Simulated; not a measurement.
# NLi6, r2SCAN: a self-consistent calculation at fixed positions

Program: an electronic-structure code (development build), plane waves with its own PAW datasets. The system is an isolated atom, molecule or cluster in a periodic box.

## Input

Lengths are in Å, energies in eV and positions fractional. Keys for the starting density, mixing and convergence are left out.

```yaml
crystal:
  lattice:
    - [11.066008, 0.0, 0.0]
    - [0.0, 10.904385, 0.0]
    - [0.0, 0.0, 10.958303]
  atoms:
    - { symbol: "N", position: [0.498341542, 0.501977186, 0.501218121] }
    - { symbol: Li, position: [0.509517667, 0.454460534, 0.644064205] }
    - { symbol: Li, position: [0.352471491, 0.47377215, 0.502623303] }
    - { symbol: Li, position: [0.489616904, 0.548163667, 0.355935795] }
    - { symbol: Li, position: [0.647528509, 0.528620709, 0.498379153] }
    - { symbol: Li, position: [0.522993603, 0.357695773, 0.451671697] }
    - { symbol: Li, position: [0.473364452, 0.642304227, 0.545560556] }
kpoints:
  mp_grid: { grid: [1, 1, 1], shift: [0.0, 0.0, 0.0] }
magnetization:
  spin_polarized: true
scf:
  occupations: { method: fermi_dirac }
hamiltonian:
  pseudopotentials: { kind: paw }
  xc: r2scan
basis:
  ecutwfc: 500
```

## Result

- Free energy: -1611.2868 eV per cell, -230.1838 eV per atom (its zero depends on the PAW datasets)
- Energy extrapolated to zero smearing: -1611.2021 eV per cell
- Valence electrons: 23
- k-points at the start of the run: 1
- Spin: collinear
- Total spin moment of the cell: about 0.2 μB

Electrons near each atom are the smooth valence density's integral over a sphere (radii in Å: N 1.02, Li 1.40). The spheres may overlap, only waves up to 11 Å⁻¹ are summed, and the values aren't ionic charges. The spin moments are the program's own, from other spheres that don't overlap.

| Atom | Electrons | Spin moment, μB |
|---|---|---|
| N 1 | 5.23 | 0.03 |
| Li 2 | 3.60 | 0.00 |
| Li 3 | 3.64 | 0.00 |
| Li 4 | 3.54 | 0.00 |
| Li 5 | 3.52 | 0.00 |
| Li 6 | 3.48 | 0.00 |
| Li 7 | 3.69 | 0.00 |

Long-wave Fourier components of the smooth valence density, as its integral over the cell times exp(-iG·r), in electrons:

| h k l | d, Å | Re | Im |
|---|---|---|---|
| 1 0 0 | 11.066 | -19.5 | -0.13 |
| 0 0 1 | 10.958 | -19.4 | 0.00 |
| 0 1 0 | 10.904 | -19.3 | 0.14 |
| 1 0 1 | 7.787 | 16.5 | 0.12 |
| 1 0 -1 | 7.787 | 16.3 | 0.12 |
| 1 1 0 | 7.767 | 16.3 | -0.01 |
| 1 -1 0 | 7.767 | 16.5 | 0.23 |
| 0 1 1 | 7.730 | 16.5 | -0.17 |
| 0 1 -1 | 7.730 | 16.3 | -0.11 |
| 1 1 1 | 6.337 | -13.9 | 0.04 |
| 1 1 -1 | 6.337 | -13.7 | -0.02 |
| 1 -1 1 | 6.337 | -13.9 | -0.19 |
| 1 -1 -1 | 6.337 | -14.1 | -0.24 |
| 2 0 0 | 5.533 | 12.8 | 0.23 |

This state isn't known to be the ground state.
